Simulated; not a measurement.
# Ti8Se8I4Cu2Hg, a composed functional: a self-consistent calculation at fixed positions

Program: an electronic-structure code (development build), plane waves with its own PAW datasets. The cell is a stack of two films. It was generated, and needn't be a real material.

## Input

Lengths are in Å, energies in eV and positions fractional. Keys for the starting density, mixing and convergence are left out.

```yaml
crystal:
  lattice:
    - [6.102056, -0.004707, 0.027911]
    - [-0.004729, 6.130754, 0.003698]
    - [0.064834, 0.008552, 14.202225]
  atoms:
    - { symbol: Ti, position: [0.692233, 0.493328, 0.062732], spin: 1.0 }
    - { symbol: Ti, position: [0.239578, 0.436008, 0.185815], spin: -1.0 }
    - { symbol: Ti, position: [0.708619, 0.443857, 0.307536], spin: 1.0 }
    - { symbol: Ti, position: [0.154526, 0.440473, 0.433941], spin: -1.0 }
    - { symbol: Ti, position: [0.713825, 0.950942, 0.059983], spin: 1.0 }
    - { symbol: Ti, position: [0.163539, 0.932184, 0.183289], spin: -1.0 }
    - { symbol: Ti, position: [0.699697, 0.98604, 0.321392], spin: 1.0 }
    - { symbol: Ti, position: [0.176939, 0.983027, 0.448434], spin: -1.0 }
    - { symbol: Se, position: [0.349517, 0.698319, 0.070039] }
    - { symbol: Se, position: [0.860393, 0.713854, 0.20063] }
    - { symbol: Se, position: [0.396709, 0.674646, 0.324062] }
    - { symbol: Se, position: [0.838046, 0.727025, 0.452813] }
    - { symbol: Se, position: [0.053664, 0.221224, 0.082129] }
    - { symbol: Se, position: [0.559146, 0.210231, 0.210636] }
    - { symbol: Se, position: [0.988145, 0.179517, 0.311251] }
    - { symbol: Se, position: [0.526886, 0.239151, 0.464113] }
    - { symbol: I, position: [0.426917, 0.749691, 0.597245] }
    - { symbol: I, position: [0.832171, 0.754901, 0.818416] }
    - { symbol: I, position: [0.891828, 0.192875, 0.597638] }
    - { symbol: I, position: [0.453636, 0.192822, 0.807316] }
    - { symbol: Cu, position: [0.150761, 0.018026, 0.905374], spin: 1.0 }
    - { symbol: Cu, position: [0.639269, 0.490709, 0.898514], spin: -1.0 }
    - { symbol: Hg, position: [0.161134, 0.490039, 0.702216] }
kpoints:
  mp_grid: { grid: [3, 3, 2], shift: [0.0, 0.5, 0.0] }
magnetization:
  spin_polarized: true
scf:
  occupations: { method: fermi_dirac }
hamiltonian:
  pseudopotentials: { kind: paw }
  xc: { exchange: rpbe, correlation: pbe }
basis:
  ecutwfc: 420
```

## Result

- Free energy: -121017.3720 eV per cell, -5261.6249 eV per atom (its zero depends on the PAW datasets)
- Energy extrapolated to zero smearing: -121017.0465 eV per cell
- Valence electrons: 350
- k-points at the start of the run: 10
- Spin: collinear

Electrons near each atom are the smooth valence density's integral over a sphere (radii in Å: Ti 1.40, Se 1.40, I 1.40, Cu 1.40, Hg 1.40). The spheres may overlap, only waves up to 11 Å⁻¹ are summed, and the values aren't ionic charges. The spin moments are the program's own, from other spheres that don't overlap.

| Atom | Electrons | Spin moment, μB |
|---|---|---|
| Ti 1 | 10.95 | 0.17 |
| Ti 2 | 11.27 | 0.03 |
| Ti 3 | 11.56 | -0.02 |
| Ti 4 | 10.84 | -0.60 |
| Ti 5 | 10.71 | 0.88 |
| Ti 6 | 11.23 | -0.20 |
| Ti 7 | 11.58 | -0.14 |
| Ti 8 | 10.81 | 0.62 |
| Se 9 | 15.32 | 0.00 |
| Se 10 | 15.48 | 0.00 |
| Se 11 | 15.29 | 0.00 |
| Se 12 | 15.13 | 0.00 |
| Se 13 | 15.33 | 0.00 |
| Se 14 | 15.62 | 0.00 |
| Se 15 | 15.69 | 0.00 |
| Se 16 | 15.08 | 0.00 |
| I 17 | 15.13 | 0.00 |
| I 18 | 15.15 | 0.01 |
| I 19 | 15.09 | 0.00 |
| I 20 | 15.16 | 0.01 |
| Cu 21 | 18.14 | 0.00 |
| Cu 22 | 18.74 | 0.03 |
| Hg 23 | 18.59 | 0.00 |

Long-wave Fourier components of the smooth valence density, as its integral over the cell times exp(-iG·r), in electrons:

| h k l | d, Å | Re | Im |
|---|---|---|---|
| 0 0 1 | 14.202 | 3.69 | -51.4 |
| 0 0 2 | 7.101 | -14.2 | 12.8 |
| 0 1 0 | 6.131 | -9.50 | -5.47 |
| 1 0 0 | 6.102 | 1.52 | 5.13 |
| 0 1 1 | 5.631 | -1.09 | -2.77 |
| 0 1 -1 | 5.626 | 2.33 | 11.9 |
| 1 0 1 | 5.625 | 8.04 | 1.44 |
| 1 0 -1 | 5.588 | -16.1 | 5.73 |
| 0 0 3 | 4.734 | -24.8 | -2.98 |
| 1 0 2 | 4.649 | -22.0 | -10.4 |
| 0 1 2 | 4.643 | 15.3 | 14.1 |
| 0 1 -2 | 4.638 | 7.88 | -2.68 |
| 1 0 -2 | 4.607 | 16.6 | 10.9 |
| 1 -1 0 | 4.328 | 28.9 | -1.85 |

This state isn't known to be the ground state.
